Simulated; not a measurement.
# W2Al2B2, PBE +U with spin-orbit coupling: a self-consistent calculation at fixed positions

Program: an electronic-structure code (development build), plane waves with its own PAW datasets. The cell matches entry 4343329 of the Crystallography Open Database, at 0.999 times its volume per atom.

## Input

Lengths are in Å, energies in eV and positions fractional. Keys for the starting density, mixing and convergence are left out.

```yaml
crystal:
  lattice:
    - [3.200156, 0.0, 0.0]
    - [1.600078, -6.949815, 0.0]
    - [0.0, 0.0, -3.100601]
  atoms:
    - { symbol: W, position: [0.91002, 0.17996, 0.75] }
    - { symbol: W, position: [0.08998, 0.82004, 0.25] }
    - { symbol: Al, position: [0.30058, 0.39884, 0.25] }
    - { symbol: Al, position: [0.69942, 0.60116, 0.75] }
    - { symbol: B, position: [0.4645, 0.071, 0.25] }
    - { symbol: B, position: [0.5355, 0.929, 0.75] }
kpoints:
  mp_grid: { grid: [6, 3, 6], shift: [0.0, 0.0, 0.5] }
magnetization:
  noncollinear: true
  spin_orbit: true
scf:
  occupations: { method: methfessel_paxton, width: 0.0895 }
hamiltonian:
  pseudopotentials: { kind: paw_fr }
  xc: pbe
  hubbard:
    projectors: all-electron-ortho-atomic
    sites: [{ species: W, l: d, u: 5.87, j: 0.81 }]
basis:
  ecutwfc: 420
```

## Result

- Free energy: -22195.0323 eV per cell, -3699.1721 eV per atom (its zero depends on the PAW datasets)
- Energy extrapolated to zero smearing: -22195.0321 eV per cell
- Valence electrons: 40
- k-points at the start of the run: 30
- Spin: spinor wavefunctions, with every site's spin moment under 0.01 μB

Electrons near each atom are the smooth valence density's integral over a sphere (radii in Å: W 1.40, Al 1.40, B 1.15). The spheres may overlap, only waves up to 11 Å⁻¹ are summed, and the values aren't ionic charges.

| Atom | Electrons |
|---|---|
| W 1 | 12.82 |
| W 2 | 12.82 |
| Al 3 | 2.64 |
| Al 4 | 2.64 |
| B 5 | 3.35 |
| B 6 | 3.35 |

Eigenvalues of the Hubbard occupation matrices (spin and orbital together):

- W 1 5d: 0.39 0.39 0.46 0.46 0.53 0.53 0.59 0.59 0.63 0.63
- W 2 5d: 0.39 0.39 0.46 0.46 0.53 0.53 0.59 0.59 0.63 0.63

Long-wave Fourier components of the smooth valence density, as its integral over the cell times exp(-iG·r), in electrons:

| h k l | d, Å | Re | Im |
|---|---|---|---|
| 0 1 0 | 6.950 | 11.5 | 0.00 |
| 0 2 0 | 3.475 | -8.33 | 0.00 |
| 1 0 0 | 3.119 | 9.77 | 0.00 |
| 1 1 0 | 3.119 | 9.77 | 0.00 |
| 0 1 1 | 2.832 | 10.9 | 0.00 |
| 0 1 -1 | 2.832 | -10.9 | 0.00 |
| 1 2 0 | 2.633 | -2.91 | 0.00 |
| 1 -1 0 | 2.633 | -2.91 | 0.00 |
| 0 3 0 | 2.317 | -9.36 | 0.00 |
| 0 2 1 | 2.313 | 6.57 | 0.00 |
| 0 2 -1 | 2.313 | -6.57 | 0.00 |
| 1 0 1 | 2.199 | -5.28 | 0.00 |
| 1 0 -1 | 2.199 | 5.28 | 0.00 |
| 1 1 1 | 2.199 | 5.28 | 0.00 |

A later search on this cell and these settings reached a lower state, so the state above isn't the ground state.
